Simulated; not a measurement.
# Te2Rb3O6, PBE: a self-consistent calculation at fixed positions

Program: an electronic-structure code (development build), plane waves with its own PAW datasets. The cell is a crystal's, with a point defect. It was generated, and needn't be a real material.

## Input

Lengths are in Å, energies in eV and positions fractional. Keys for the starting density, mixing and convergence are left out.

```yaml
crystal:
  lattice:
    - [-0.018554, 6.580203, -0.03755]
    - [5.676934, -3.306193, 0.006719]
    - [0.016068, 0.043403, -7.509459]
  atoms:
    - { symbol: Te, position: [0.371428, 0.653134, 0.631926] }
    - { symbol: Te, position: [0.657538, 0.318441, 0.349133] }
    - { symbol: Rb, position: [0.322824, 0.708431, 0.173288] }
    - { symbol: O, position: [0.746915, 0.530873, 0.518696] }
    - { symbol: O, position: [0.251413, 0.483589, 0.469667] }
    - { symbol: Rb, position: [0.963041, 0.975057, 0.535152] }
    - { symbol: Rb, position: [0.981835, 0.985219, 0.007642] }
    - { symbol: O, position: [0.215133, 0.837942, 0.802717] }
    - { symbol: O, position: [0.382473, 0.157581, 0.247676] }
    - { symbol: O, position: [0.786578, 0.187857, 0.237139] }
    - { symbol: O, position: [0.668002, 0.812258, 0.807778] }
kpoints:
  mp_grid: { grid: [3, 3, 3], shift: [0.5, 0.5, 0.0] }
magnetization:
  spin_polarized: true
scf:
  occupations: { method: fermi_dirac }
hamiltonian:
  pseudopotentials: { kind: paw }
  xc: pbe
total_charge: 1
basis:
  ecutwfc: 420
```

## Result

- Free energy: -27159.5268 eV per cell, -2469.0479 eV per atom (its zero depends on the PAW datasets)
- Energy extrapolated to zero smearing: -27159.4482 eV per cell
- Valence electrons: 94
- k-points at the start of the run: 14
- Spin: collinear
- Total spin moment of the cell: about 0.4 μB

Electrons near each atom are the smooth valence density's integral over a sphere (radii in Å: Te 1.40, Rb 1.40, O 0.95). The spheres may overlap, only waves up to 11 Å⁻¹ are summed, and the values aren't ionic charges. The spin moments are the program's own, from other spheres that don't overlap.

| Atom | Electrons | Spin moment, μB |
|---|---|---|
| Te 1 | 15.08 | 0.02 |
| Te 2 | 15.73 | -0.03 |
| Rb 3 | 7.46 | 0.00 |
| O 4 | 5.68 | -0.14 |
| O 5 | 5.99 | 0.07 |
| Rb 6 | 7.50 | 0.00 |
| Rb 7 | 7.51 | 0.02 |
| O 8 | 5.35 | 0.32 |
| O 9 | 5.72 | -0.05 |
| O 10 | 5.78 | -0.06 |
| O 11 | 5.46 | 0.33 |

Long-wave Fourier components of the smooth valence density, as its integral over the cell times exp(-iG·r), in electrons:

| h k l | d, Å | Re | Im |
|---|---|---|---|
| 0 0 1 | 7.509 | -21.0 | -7.38 |
| 1 -1 0 | 5.705 | -3.47 | 5.25 |
| 1 0 0 | 5.676 | -10.4 | -1.26 |
| 0 1 0 | 5.668 | -1.60 | 7.92 |
| 1 -1 1 | 4.560 | -13.2 | 11.3 |
| 1 0 1 | 4.555 | 17.6 | 1.05 |
| 0 1 1 | 4.533 | -10.6 | 5.75 |
| 1 -1 -1 | 4.526 | 15.2 | -11.5 |
| 0 1 -1 | 4.514 | 49.3 | 2.93 |
| 1 0 -1 | 4.502 | -1.80 | -6.77 |
| 0 0 2 | 3.755 | -5.64 | -1.33 |
| 2 -1 0 | 3.290 | 25.1 | 2.37 |
| 1 -2 0 | 3.285 | 29.4 | -8.10 |
| 1 1 0 | 3.268 | 31.3 | 1.55 |

This state isn't known to be the ground state.
